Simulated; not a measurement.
# Al2Si2, r2SCAN: a self-consistent calculation at fixed positions

Program: an electronic-structure code (development build), plane waves with its own PAW datasets. The cell is disordered. It was generated, and needn't be a real material.

## Input

Lengths are in Å, energies in eV and positions fractional. Keys for the starting density, mixing and convergence are left out.

```yaml
crystal:
  lattice:
    - [3.820656, -0.7448, -0.398767]
    - [-0.113983, 4.551934, 0.84623]
    - [-0.018557, 1.107513, 4.65358]
  atoms:
    - { symbol: Al, position: [0.31196, 0.682635, 0.243254] }
    - { symbol: Al, position: [0.753225, 0.606773, 0.840899] }
    - { symbol: Si, position: [0.465395, 0.123134, 0.663951] }
    - { symbol: Si, position: [0.922258, 0.073413, 0.288291] }
kpoints:
  mp_grid: { grid: [5, 4, 4], shift: [0.5, 0.5, 0.0] }
magnetization:
  spin_polarized: false
scf:
  occupations: { method: cold, width: 0.1441 }
  lower_state_search: "off"
hamiltonian:
  pseudopotentials: { kind: paw }
  xc: r2scan
basis:
  ecutwfc: 500
```

## Result

- Free energy: -2357.1815 eV per cell, -589.2954 eV per atom (its zero depends on the PAW datasets)
- Energy extrapolated to zero smearing: -2357.1828 eV per cell
- Valence electrons: 14
- k-points at the start of the run: 40
- Spin: not polarised

Electrons near each atom are the smooth valence density's integral over a sphere (radii in Å: Al 1.40, Si 1.40). The spheres may overlap, only waves up to 11 Å⁻¹ are summed, and the values aren't ionic charges.

| Atom | Electrons |
|---|---|
| Al 1 | 1.99 |
| Al 2 | 1.98 |
| Si 3 | 3.16 |
| Si 4 | 3.20 |

Long-wave Fourier components of the smooth valence density, as its integral over the cell times exp(-iG·r), in electrons:

| h k l | d, Å | Re | Im |
|---|---|---|---|
| 0 0 1 | 4.365 | -0.82 | -0.47 |
| 0 1 0 | 4.158 | 1.84 | -0.44 |
| 0 1 1 | 3.841 | -0.78 | 0.53 |
| 1 0 0 | 3.801 | -0.54 | 0.55 |
| 1 -1 0 | 3.112 | 0.04 | -0.06 |
| 1 -1 -1 | 3.073 | -2.12 | 0.61 |
| 1 0 -1 | 2.957 | 0.41 | 1.75 |
| 1 0 1 | 2.784 | 0.26 | -1.17 |
| 1 1 0 | 2.575 | 0.14 | 0.16 |
| 0 1 -1 | 2.558 | -0.56 | 0.50 |
| 1 1 1 | 2.439 | -0.07 | -0.90 |
| 0 1 2 | 2.340 | -0.50 | 0.20 |
| 0 2 1 | 2.243 | -0.09 | -0.01 |
| 1 -1 1 | 2.206 | 0.01 | -0.16 |

This state isn't known to be the ground state.
